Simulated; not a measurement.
# Fe2F6, r2SCAN: a self-consistent calculation at fixed positions

Program: an electronic-structure code (development build), plane waves with its own PAW datasets. The cell matches entry 2100635 of the Crystallography Open Database, at 1.025 times its volume per atom.

## Input

Lengths are in Å, energies in eV and positions fractional. Keys for the starting density, mixing and convergence are left out.

```yaml
crystal:
  lattice:
    - [2.620265, -4.538428, 0.0]
    - [-2.620265, 1.512806, 4.482796]
    - [-2.620265, -4.538428, 0.0]
  atoms:
    - { symbol: Fe, position: [0.0, 0.0, 0.0] }
    - { symbol: Fe, position: [0.0, 0.5, 0.5] }
    - { symbol: F, position: [0.9122, 0.25, 0.8378] }
    - { symbol: F, position: [0.0878, 0.25, 0.25] }
    - { symbol: F, position: [0.5, 0.25, 0.6622] }
    - { symbol: F, position: [0.0878, 0.75, 0.1622] }
    - { symbol: F, position: [0.9122, 0.75, 0.75] }
    - { symbol: F, position: [0.5, 0.75, 0.3378] }
kpoints:
  mp_grid: { grid: [5, 4, 4], shift: [0.0, 0.5, 0.0] }
magnetization:
  spin_polarized: false
scf:
  occupations: { method: fermi_dirac, width: 0.0385 }
  lower_state_search: "off"
hamiltonian:
  pseudopotentials: { kind: paw }
  xc: r2scan
basis:
  ecutwfc: 500
```

## Result

- Free energy: -13828.3029 eV per cell, -1728.5379 eV per atom (its zero depends on the PAW datasets)
- Energy extrapolated to zero smearing: -13828.2626 eV per cell
- Valence electrons: 74
- k-points at the start of the run: 40
- Spin: not polarised

Electrons near each atom are the smooth valence density's integral over a sphere (radii in Å: Fe 1.40, F 0.96). The spheres may overlap, only waves up to 11 Å⁻¹ are summed, and the values aren't ionic charges.

| Atom | Electrons |
|---|---|
| Fe 1 | 16.05 |
| Fe 2 | 16.05 |
| F 3 | 6.71 |
| F 4 | 6.71 |
| F 5 | 6.71 |
| F 6 | 6.71 |
| F 7 | 6.71 |
| F 8 | 6.71 |

Long-wave Fourier components of the smooth valence density, as its integral over the cell times exp(-iG·r), in electrons:

| h k l | d, Å | Re | Im |
|---|---|---|---|
| 0 1 1 | 3.762 | 33.1 | 0.00 |
| 1 -1 1 | 3.762 | 33.1 | 0.00 |
| 1 0 0 | 3.762 | 33.1 | 0.00 |
| 0 1 -1 | 2.702 | 13.8 | 0.00 |
| 1 -2 0 | 2.702 | 13.8 | 0.00 |
| 1 1 1 | 2.702 | 13.8 | 0.00 |
| 1 0 2 | 2.620 | 8.03 | 0.00 |
| 1 -1 -1 | 2.620 | 8.03 | 0.00 |
| 2 -1 1 | 2.620 | 8.03 | 0.00 |
| 2 -2 1 | 2.262 | 17.4 | 0.00 |
| 1 0 -1 | 2.262 | 17.4 | 0.00 |
| 1 1 2 | 2.262 | 17.4 | 0.00 |
| 1 -2 -1 | 2.262 | -17.4 | 0.00 |
| 1 -1 2 | 2.262 | -17.4 | 0.00 |

This state isn't known to be the ground state.
